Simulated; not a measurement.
# Tb2Ge2, PBE +U: a self-consistent calculation at fixed positions

Program: an electronic-structure code (development build), plane waves with its own PAW datasets. The cell is strained, with displaced atoms. It was generated, and needn't be a real material.

## Input

Lengths are in Å, energies in eV and positions fractional. Keys for the starting density, mixing and convergence are left out.

```yaml
crystal:
  lattice:
    - [4.569888, -0.015946, 0.029421]
    - [2.304823, -5.227471, -0.092315]
    - [-0.026942, -0.078616, -3.986939]
  atoms:
    - { symbol: Tb, position: [0.092949, 0.729235, 0.762178], spin: 6.0 }
    - { symbol: Tb, position: [0.877573, 0.252753, 0.304539], spin: 6.0 }
    - { symbol: Ge, position: [0.399394, 0.142462, 0.750024], spin: 0.0 }
    - { symbol: Ge, position: [0.546156, 0.886492, 0.243063], spin: 0.0 }
kpoints:
  mp_grid: { grid: [4, 4, 5], shift: [0.0, 0.0, 0.0] }
magnetization:
  spin_polarized: true
scf:
  occupations: { method: gaussian, width: 0.0252 }
hamiltonian:
  pseudopotentials: { kind: paw }
  xc: pbe
  hubbard:
    projectors: all-electron-ortho-atomic
    sites: [{ species: Tb, l: f, u_eff: 4.97 }]
basis:
  ecutwfc: 420
```

## Result

- Free energy: -28479.1263 eV per cell, -7119.7816 eV per atom (its zero depends on the PAW datasets)
- Energy extrapolated to zero smearing: -28479.1259 eV per cell
- Valence electrons: 66
- k-points at the start of the run: 42
- Spin: collinear
- Total spin moment of the cell: about 13.1 μB

Electrons near each atom are the smooth valence density's integral over a sphere (radii in Å: Tb 1.40, Ge 1.40). The spheres may overlap, only waves up to 11 Å⁻¹ are summed, and the values aren't ionic charges. The spin moments are the program's own, from other spheres that don't overlap.

| Atom | Electrons | Spin moment, μB |
|---|---|---|
| Tb 1 | 16.72 | 6.23 |
| Tb 2 | 16.75 | 6.16 |
| Ge 3 | 13.22 | -0.02 |
| Ge 4 | 13.19 | -0.02 |

Long-wave Fourier components of the smooth valence density, as its integral over the cell times exp(-iG·r), in electrons:

| h k l | d, Å | Re | Im |
|---|---|---|---|
| 0 1 0 | 5.216 | 14.5 | -1.68 |
| 1 1 0 | 4.197 | -5.41 | 0.67 |
| 1 0 0 | 4.174 | 2.00 | -1.41 |
| 0 0 1 | 3.984 | -3.12 | 0.77 |
| 0 1 1 | 3.230 | -8.51 | 2.58 |
| 0 1 -1 | 3.107 | 8.65 | 7.78 |
| 1 0 -1 | 2.924 | -24.3 | -6.13 |
| 1 1 1 | 2.895 | -26.6 | 0.50 |
| 1 1 -1 | 2.884 | 21.4 | 6.12 |
| 1 0 1 | 2.842 | 19.1 | 0.23 |
| 1 2 0 | 2.778 | -25.7 | -3.70 |
| 1 -1 0 | 2.757 | -19.8 | -1.95 |
| 0 2 0 | 2.608 | -20.7 | -2.14 |
| 1 -1 -1 | 2.311 | -26.3 | -6.51 |

This state isn't known to be the ground state. An open f shell has many self-consistent states, and a run often ends in a higher one.
